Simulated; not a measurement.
# NaS2Cr, PBE: a self-consistent calculation at fixed positions

Program: an electronic-structure code (development build), plane waves with its own PAW datasets. The cell matches entry 1538537 of the Crystallography Open Database, at 1.030 times its volume per atom.

## Input

Lengths are in Å, energies in eV and positions fractional. Keys for the starting density, mixing and convergence are left out.

```yaml
crystal:
  lattice:
    - [3.569298, 0.0, 0.0]
    - [-1.784649, 3.091109, 0.0]
    - [-1.784649, 1.03037, 6.56156]
  atoms:
    - { symbol: Na, position: [0.5, 0.5, 0.5] }
    - { symbol: S, position: [0.263, 0.737, 0.789] }
    - { symbol: S, position: [0.737, 0.263, 0.211] }
    - { symbol: Cr, position: [0.0, 0.0, 0.0] }
kpoints:
  mp_grid: { grid: [6, 6, 3], shift: [0.0, 0.0, 0.5] }
magnetization:
  spin_polarized: false
scf:
  occupations: { method: gaussian, width: 0.2628 }
  lower_state_search: "off"
hamiltonian:
  pseudopotentials: { kind: paw }
  xc: pbe
basis:
  ecutwfc: 420
```

## Result

- Free energy: -6670.7495 eV per cell, -1667.6874 eV per atom (its zero depends on the PAW datasets)
- Energy extrapolated to zero smearing: -6670.6349 eV per cell
- Valence electrons: 35
- k-points at the start of the run: 34
- Spin: not polarised

Electrons near each atom are the smooth valence density's integral over a sphere (radii in Å: Na 1.40, S 1.32, Cr 1.40). The spheres may overlap, only waves up to 11 Å⁻¹ are summed, and the values aren't ionic charges.

| Atom | Electrons |
|---|---|
| Na 1 | 8.33 |
| S 2 | 5.36 |
| S 3 | 5.36 |
| Cr 4 | 13.20 |

Long-wave Fourier components of the smooth valence density, as its integral over the cell times exp(-iG·r), in electrons:

| h k l | d, Å | Re | Im |
|---|---|---|---|
| 0 0 1 | 6.562 | 6.90 | 0.00 |
| 0 0 2 | 3.281 | 11.3 | 0.00 |
| 1 0 0 | 3.054 | 2.31 | 0.00 |
| 0 1 0 | 3.054 | 2.31 | 0.00 |
| 1 -1 -1 | 3.054 | 2.31 | 0.00 |
| 1 0 -1 | 2.949 | 10.8 | 0.00 |
| 1 -1 0 | 2.949 | 10.8 | 0.00 |
| 0 1 1 | 2.949 | 10.8 | 0.00 |
| 1 0 1 | 2.618 | 18.5 | 0.00 |
| 0 1 -1 | 2.618 | 18.5 | 0.00 |
| 1 -1 -2 | 2.618 | 18.5 | 0.00 |
| 1 0 -2 | 2.431 | 0.63 | 0.00 |
| 1 -1 1 | 2.431 | 0.63 | 0.00 |
| 0 1 2 | 2.431 | 0.63 | 0.00 |

This state isn't known to be the ground state.
